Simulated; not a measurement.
# MnFCl2, PBE: a self-consistent calculation at fixed positions

Program: an electronic-structure code (development build), plane waves with its own PAW datasets. The system is an isolated atom, molecule or cluster in a periodic box.

## Input

Lengths are in Å, energies in eV and positions fractional. Keys for the starting density, mixing and convergence are left out.

```yaml
crystal:
  lattice:
    - [12.49243, 0.0, 0.0]
    - [0.0, 12.49243, 0.0]
    - [0.0, 0.0, 12.49243]
  atoms:
    - { symbol: Mn, position: [0.5, 0.5, 0.5] }
    - { symbol: F, position: [0.654161324, 0.5, 0.5] }
    - { symbol: Cl, position: [0.399949014, 0.673293392, 0.5] }
    - { symbol: Cl, position: [0.399949014, 0.326706608, 0.5] }
kpoints:
  mp_grid: { grid: [1, 1, 1], shift: [0.0, 0.0, 0.0] }
magnetization:
  spin_polarized: false
scf:
  occupations: { method: fermi_dirac }
  lower_state_search: "off"
hamiltonian:
  pseudopotentials: { kind: paw }
  xc: pbe
basis:
  ecutwfc: 420
```

## Result

- Free energy: -6863.7011 eV per cell, -1715.9253 eV per atom (its zero depends on the PAW datasets)
- Energy extrapolated to zero smearing: -6863.4160 eV per cell
- Valence electrons: 36
- k-points at the start of the run: 1
- Spin: not polarised

Electrons near each atom are the smooth valence density's integral over a sphere (radii in Å: Mn 1.40, F 0.96, Cl 1.28). The spheres may overlap, only waves up to 11 Å⁻¹ are summed, and the values aren't ionic charges.

| Atom | Electrons |
|---|---|
| Mn 1 | 13.88 |
| F 2 | 6.56 |
| Cl 3 | 6.02 |
| Cl 4 | 6.02 |

Long-wave Fourier components of the smooth valence density, as its integral over the cell times exp(-iG·r), in electrons:

| h k l | d, Å | Re | Im |
|---|---|---|---|
| 0 0 1 | 12.492 | -34.9 | 0.00 |
| 0 1 0 | 12.492 | -27.6 | 0.00 |
| 1 0 0 | 12.492 | -29.2 | -2.20 |
| 0 1 1 | 8.834 | 26.9 | 0.00 |
| 0 1 -1 | 8.834 | 26.9 | 0.00 |
| 1 0 1 | 8.834 | 28.3 | 1.95 |
| 1 0 -1 | 8.834 | 28.3 | 1.95 |
| 1 1 0 | 8.834 | 22.6 | -2.13 |
| 1 -1 0 | 8.834 | 22.6 | -2.13 |
| 1 1 1 | 7.213 | -22.1 | 2.18 |
| 1 1 -1 | 7.213 | -22.1 | 2.18 |
| 1 -1 1 | 7.213 | -22.1 | 2.18 |
| 1 -1 -1 | 7.213 | -22.1 | 2.18 |
| 0 0 2 | 6.246 | 31.9 | 0.00 |

This state isn't known to be the ground state.
